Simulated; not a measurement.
# Fe3P3Zn3, r2SCAN: a self-consistent calculation at fixed positions

Program: an electronic-structure code (development build), plane waves with its own PAW datasets. The cell is a known structure type with other elements put in, then strained and with its atoms displaced. It was generated, and needn't be a real material.

## Input

Lengths are in Å, energies in eV and positions fractional. Keys for the starting density, mixing and convergence are left out.

```yaml
crystal:
  lattice:
    - [6.259662, 9.4e-05, -0.045724]
    - [-3.12975, 5.323205, 0.035849]
    - [-0.025873, 0.008486, 3.536629]
  atoms:
    - { symbol: Fe, position: [0.296824, 0.994634, 0.008857] }
    - { symbol: Fe, position: [0.744339, 0.772703, 0.966787] }
    - { symbol: Fe, position: [0.961596, 0.228804, 0.955907] }
    - { symbol: P, position: [0.333309, 0.649068, 0.960708] }
    - { symbol: P, position: [0.686723, 0.327497, 0.96375] }
    - { symbol: P, position: [0.03291, 0.026792, 0.458116] }
    - { symbol: Zn, position: [0.581662, 0.046154, 0.529948] }
    - { symbol: Zn, position: [0.390088, 0.416856, 0.459448] }
    - { symbol: Zn, position: [0.995913, 0.647604, 0.538651] }
kpoints:
  mp_grid: { grid: [4, 4, 5], shift: [0.5, 0.0, 0.0] }
magnetization:
  spin_polarized: false
scf:
  occupations: { method: fermi_dirac }
  lower_state_search: "off"
hamiltonian:
  pseudopotentials: { kind: paw }
  xc: r2scan
basis:
  ecutwfc: 500
```

## Result

- Free energy: -25709.9462 eV per cell, -2856.6607 eV per atom (its zero depends on the PAW datasets)
- Energy extrapolated to zero smearing: -25709.8242 eV per cell
- Valence electrons: 99
- k-points at the start of the run: 40
- Spin: not polarised

Electrons near each atom are the smooth valence density's integral over a sphere (radii in Å: Fe 1.40, P 1.39, Zn 1.40). The spheres may overlap, only waves up to 11 Å⁻¹ are summed, and the values aren't ionic charges.

| Atom | Electrons |
|---|---|
| Fe 1 | 16.17 |
| Fe 2 | 15.92 |
| Fe 3 | 16.27 |
| P 4 | 4.92 |
| P 5 | 5.19 |
| P 6 | 5.06 |
| Zn 7 | 11.76 |
| Zn 8 | 11.47 |
| Zn 9 | 11.53 |

Long-wave Fourier components of the smooth valence density, as its integral over the cell times exp(-iG·r), in electrons:

| h k l | d, Å | Re | Im |
|---|---|---|---|
| 1 0 0 | 5.396 | 2.75 | 2.23 |
| 1 -1 0 | 5.396 | 1.73 | -0.88 |
| 0 1 0 | 5.323 | 12.6 | -0.26 |
| 0 0 1 | 3.536 | 12.5 | 7.45 |
| 2 -1 0 | 3.130 | -14.5 | 8.77 |
| 1 1 0 | 3.087 | -13.1 | -0.68 |
| 1 -2 0 | 3.087 | -25.9 | -11.8 |
| 1 -1 -1 | 2.978 | 9.97 | 9.41 |
| 1 0 -1 | 2.972 | 15.1 | -0.32 |
| 0 1 1 | 2.952 | 13.5 | 1.93 |
| 1 0 1 | 2.944 | 3.07 | 8.87 |
| 0 1 -1 | 2.939 | 16.5 | -0.79 |
| 1 -1 1 | 2.938 | 4.80 | 2.40 |
| 2 0 0 | 2.698 | 2.93 | 11.4 |

This state isn't known to be the ground state.
